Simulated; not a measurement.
# F2O2KBi, LDA: a self-consistent calculation at fixed positions

Program: an electronic-structure code (development build), plane waves with its own PAW datasets. The cell is a known structure type with other elements put in, at an estimated volume, with no exact symmetry. It was generated, and needn't be a real material.

## Input

Lengths are in Å, energies in eV and positions fractional. Keys for the starting density, mixing and convergence are left out.

```yaml
crystal:
  lattice:
    - [1.39383867, -4.13749422, 0.05628253]
    - [-0.02434511, 2.33280076, -3.78433181]
    - [5.76431687, 4.12339979, -0.01899231]
  atoms:
    - { symbol: F, position: [0.336679, 0.692782, 0.075861] }
    - { symbol: F, position: [0.628974, 0.403937, 0.938284] }
    - { symbol: O, position: [0.085658, 0.89293, 0.308025] }
    - { symbol: O, position: [0.919662, 0.111035, 0.688236] }
    - { symbol: K, position: [0.503956, 0.458328, 0.512278] }
    - { symbol: Bi, position: [0.044543, 0.036968, 0.984905] }
kpoints:
  mp_grid: { grid: [5, 5, 3], shift: [0.0, 0.5, 0.5] }
magnetization:
  spin_polarized: false
scf:
  occupations: { method: fermi_dirac, width: 0.0691 }
  lower_state_search: "off"
hamiltonian:
  pseudopotentials: { kind: paw }
  xc: lda
basis:
  ecutwfc: 420
```

## Result

- Free energy: -16277.4513 eV per cell, -2712.9086 eV per atom (its zero depends on the PAW datasets)
- Energy extrapolated to zero smearing: -16277.4439 eV per cell
- Valence electrons: 50
- k-points at the start of the run: 38
- Spin: not polarised

Electrons near each atom are the smooth valence density's integral over a sphere (radii in Å: F 0.96, O 0.95, K 1.40, Bi 1.40). The spheres may overlap, only waves up to 11 Å⁻¹ are summed, and the values aren't ionic charges.

| Atom | Electrons |
|---|---|
| F 1 | 6.61 |
| F 2 | 6.63 |
| O 3 | 5.37 |
| O 4 | 5.49 |
| K 5 | 7.83 |
| Bi 6 | 12.69 |

Long-wave Fourier components of the smooth valence density, as its integral over the cell times exp(-iG·r), in electrons:

| h k l | d, Å | Re | Im |
|---|---|---|---|
| 0 0 1 | 6.659 | 12.8 | 1.14 |
| 0 1 0 | 3.756 | 4.01 | -1.62 |
| 1 -1 -1 | 3.745 | 3.93 | -3.60 |
| 1 0 0 | 3.703 | 4.35 | -3.32 |
| 1 -1 0 | 3.597 | 15.5 | -3.23 |
| 0 1 1 | 3.571 | 15.1 | 0.79 |
| 1 0 -1 | 3.494 | 12.9 | -3.39 |
| 0 0 2 | 3.329 | 14.1 | -0.10 |
| 0 1 -1 | 3.037 | -4.99 | 1.91 |
| 1 0 1 | 3.028 | -3.85 | -2.54 |
| 1 -1 -2 | 3.010 | -4.01 | -7.03 |
| 1 -1 1 | 2.790 | -3.95 | 2.66 |
| 0 1 2 | 2.762 | -3.96 | -1.68 |
| 1 0 -2 | 2.712 | -4.27 | -2.98 |

This state isn't known to be the ground state.
